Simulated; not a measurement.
# ZrRb2Br6, a composed functional: a self-consistent calculation at fixed positions

Program: an electronic-structure code (development build), plane waves with its own PAW datasets. The cell is a known structure type with other elements put in, at an estimated volume. It was generated, and needn't be a real material.

## Input

Lengths are in Å, energies in eV and positions fractional. Keys for the starting density, mixing and convergence are left out.

```yaml
crystal:
  lattice:
    - [0.0, 5.350612, 5.350612]
    - [5.350612, 0.0, 5.350612]
    - [5.350612, 5.350612, 0.0]
  atoms:
    - { symbol: Zr, position: [0.0, 0.0, 0.0] }
    - { symbol: Rb, position: [0.25, 0.25, 0.25] }
    - { symbol: Rb, position: [0.75, 0.75, 0.75] }
    - { symbol: Br, position: [0.76, 0.24, 0.24] }
    - { symbol: Br, position: [0.24, 0.76, 0.24] }
    - { symbol: Br, position: [0.24, 0.76, 0.76] }
    - { symbol: Br, position: [0.76, 0.24, 0.76] }
    - { symbol: Br, position: [0.24, 0.24, 0.76] }
    - { symbol: Br, position: [0.76, 0.76, 0.24] }
kpoints:
  mp_grid: { grid: [3, 3, 3], shift: [0.0, 0.0, 0.0] }
magnetization:
  spin_polarized: false
scf:
  occupations: { method: fermi_dirac }
  lower_state_search: "off"
hamiltonian:
  pseudopotentials: { kind: paw }
  xc: { exchange: { b88: 0.79, slater: 0.21 }, correlation: vwn5 }
basis:
  ecutwfc: 420
```

## Result

- Free energy: -27637.9500 eV per cell, -3070.8833 eV per atom (its zero depends on the PAW datasets)
- Energy extrapolated to zero smearing: -27637.9500 eV per cell
- Valence electrons: 72
- k-points at the start of the run: 4
- Spin: not polarised

Electrons near each atom are the smooth valence density's integral over a sphere (radii in Å: Zr 1.40, Rb 1.40, Br 1.40). The spheres may overlap, only waves up to 11 Å⁻¹ are summed, and the values aren't ionic charges.

| Atom | Electrons |
|---|---|
| Zr 1 | 10.06 |
| Rb 2 | 7.44 |
| Rb 3 | 7.44 |
| Br 4 | 6.17 |
| Br 5 | 6.17 |
| Br 6 | 6.17 |
| Br 7 | 6.17 |
| Br 8 | 6.17 |
| Br 9 | 6.17 |

Long-wave Fourier components of the smooth valence density, as its integral over the cell times exp(-iG·r), in electrons:

| h k l | d, Å | Re | Im |
|---|---|---|---|
| 0 0 1 | 6.178 | 11.8 | 0.00 |
| 0 1 0 | 6.178 | 11.8 | 0.00 |
| 1 0 0 | 6.178 | 11.8 | 0.00 |
| 1 1 1 | 6.178 | 11.8 | 0.00 |
| 0 1 1 | 5.351 | 6.61 | 0.00 |
| 1 0 1 | 5.351 | 6.61 | 0.00 |
| 1 1 0 | 5.351 | 6.61 | 0.00 |
| 1 2 1 | 3.784 | 9.84 | 0.00 |
| 2 1 1 | 3.784 | 9.84 | 0.00 |
| 0 1 -1 | 3.784 | 9.84 | 0.00 |
| 1 0 -1 | 3.784 | 9.84 | 0.00 |
| 1 1 2 | 3.784 | 9.84 | 0.00 |
| 1 -1 0 | 3.784 | 9.84 | 0.00 |
| 0 1 2 | 3.227 | 5.86 | 0.00 |

This state isn't known to be the ground state.
